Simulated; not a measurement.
# Cd12S11N, r2SCAN: a self-consistent calculation at fixed positions

Program: an electronic-structure code (development build), plane waves with its own PAW datasets. The cell is a crystal's, with a point defect. It was generated, and needn't be a real material.

## Input

Lengths are in Å, energies in eV and positions fractional. Keys for the starting density, mixing and convergence are left out.

```yaml
crystal:
  lattice:
    - [0.0, 5.89458336, 5.89458336]
    - [5.89458336, 0.0, 5.89458336]
    - [8.84187504, 8.84187504, 0.0]
  atoms:
    - { symbol: Cd, position: [0.0, 0.0, 0.0] }
    - { symbol: Cd, position: [0.0, 0.0, 0.333333333] }
    - { symbol: Cd, position: [0.0, 0.0, 0.666666667] }
    - { symbol: Cd, position: [0.0, 0.5, 0.0] }
    - { symbol: Cd, position: [0.0, 0.5, 0.333333333] }
    - { symbol: Cd, position: [0.0, 0.5, 0.666666667] }
    - { symbol: Cd, position: [0.5, 0.0, 0.0] }
    - { symbol: Cd, position: [0.5, 0.0, 0.333333333] }
    - { symbol: Cd, position: [0.5, 0.0, 0.666666667] }
    - { symbol: Cd, position: [0.5, 0.5, 0.0] }
    - { symbol: Cd, position: [0.5, 0.5, 0.333333333] }
    - { symbol: Cd, position: [0.5, 0.5, 0.666666667] }
    - { symbol: S, position: [0.125, 0.125, 0.083333333] }
    - { symbol: S, position: [0.125, 0.125, 0.416666667] }
    - { symbol: S, position: [0.125, 0.125, 0.75] }
    - { symbol: S, position: [0.125, 0.625, 0.083333333] }
    - { symbol: S, position: [0.125, 0.625, 0.416666667] }
    - { symbol: S, position: [0.125, 0.625, 0.75] }
    - { symbol: S, position: [0.625, 0.125, 0.083333333] }
    - { symbol: S, position: [0.625, 0.125, 0.416666667] }
    - { symbol: S, position: [0.625, 0.125, 0.75] }
    - { symbol: S, position: [0.625, 0.625, 0.083333333] }
    - { symbol: S, position: [0.625, 0.625, 0.416666667] }
    - { symbol: "N", position: [0.625, 0.625, 0.75], spin: 1.0 }
kpoints:
  mp_grid: { grid: [3, 3, 2], shift: [0.0, 0.0, 0.0] }
magnetization:
  spin_polarized: true
scf:
  occupations: { method: fermi_dirac, width: 0.0982 }
hamiltonian:
  pseudopotentials: { kind: paw }
  xc: r2scan
basis:
  ecutwfc: 500
```

## Result

- Free energy: -109581.1067 eV per cell, -4565.8794 eV per atom (its zero depends on the PAW datasets)
- Energy extrapolated to zero smearing: -109581.0929 eV per cell
- Valence electrons: 311
- k-points at the start of the run: 10 (the crystal's symmetry wasn't imposed)
- Spin: collinear

Electrons near each atom are the smooth valence density's integral over a sphere (radii in Å: Cd 1.40, S 1.32, N 1.02). The spheres may overlap, only waves up to 11 Å⁻¹ are summed, and the values aren't ionic charges. The spin moments are the program's own, from other spheres that don't overlap.

| Atom | Electrons | Spin moment, μB |
|---|---|---|
| Cd 1 | 18.72 | 0.00 |
| Cd 2 | 18.72 | 0.00 |
| Cd 3 | 18.72 | 0.00 |
| Cd 4 | 18.71 | 0.00 |
| Cd 5 | 18.72 | 0.00 |
| Cd 6 | 18.64 | 0.01 |
| Cd 7 | 18.72 | 0.00 |
| Cd 8 | 18.72 | 0.00 |
| Cd 9 | 18.65 | 0.00 |
| Cd 10 | 18.64 | 0.01 |
| Cd 11 | 18.72 | 0.00 |
| Cd 12 | 18.65 | 0.00 |
| S 13 | 5.37 | 0.00 |
| S 14 | 5.37 | 0.00 |
| S 15 | 5.36 | 0.02 |
| S 16 | 5.37 | 0.01 |
| S 17 | 5.37 | 0.01 |
| S 18 | 5.37 | 0.00 |
| S 19 | 5.37 | 0.00 |
| S 20 | 5.37 | 0.00 |
| S 21 | 5.36 | 0.01 |
| S 22 | 5.37 | 0.01 |
| S 23 | 5.37 | 0.01 |
| N 24 | 4.39 | 0.81 |

Long-wave Fourier components of the smooth valence density, as its integral over the cell times exp(-iG·r), in electrons:

| h k l | d, Å | Re | Im |
|---|---|---|---|
| 0 0 1 | 10.210 | 0.00 | -0.71 |
| 1 1 1 | 7.219 | -0.49 | 0.00 |
| 0 1 0 | 6.806 | 0.32 | -0.31 |
| 0 1 1 | 6.806 | 0.26 | 0.26 |
| 1 0 0 | 6.806 | 0.29 | -0.29 |
| 1 0 1 | 6.806 | 0.32 | 0.31 |
| 1 1 0 | 5.895 | 0.00 | 0.31 |
| 1 1 2 | 5.895 | -0.01 | -0.28 |
| 0 0 2 | 5.105 | 0.09 | 0.00 |
| 0 1 2 | 4.952 | 0.03 | -0.03 |
| 0 1 -1 | 4.952 | -0.05 | -0.06 |
| 1 0 2 | 4.952 | -0.07 | 0.08 |
| 1 1 -1 | 4.168 | -0.15 | 0.00 |
| 1 -1 0 | 4.168 | 0.22 | 0.00 |

This state isn't known to be the ground state.
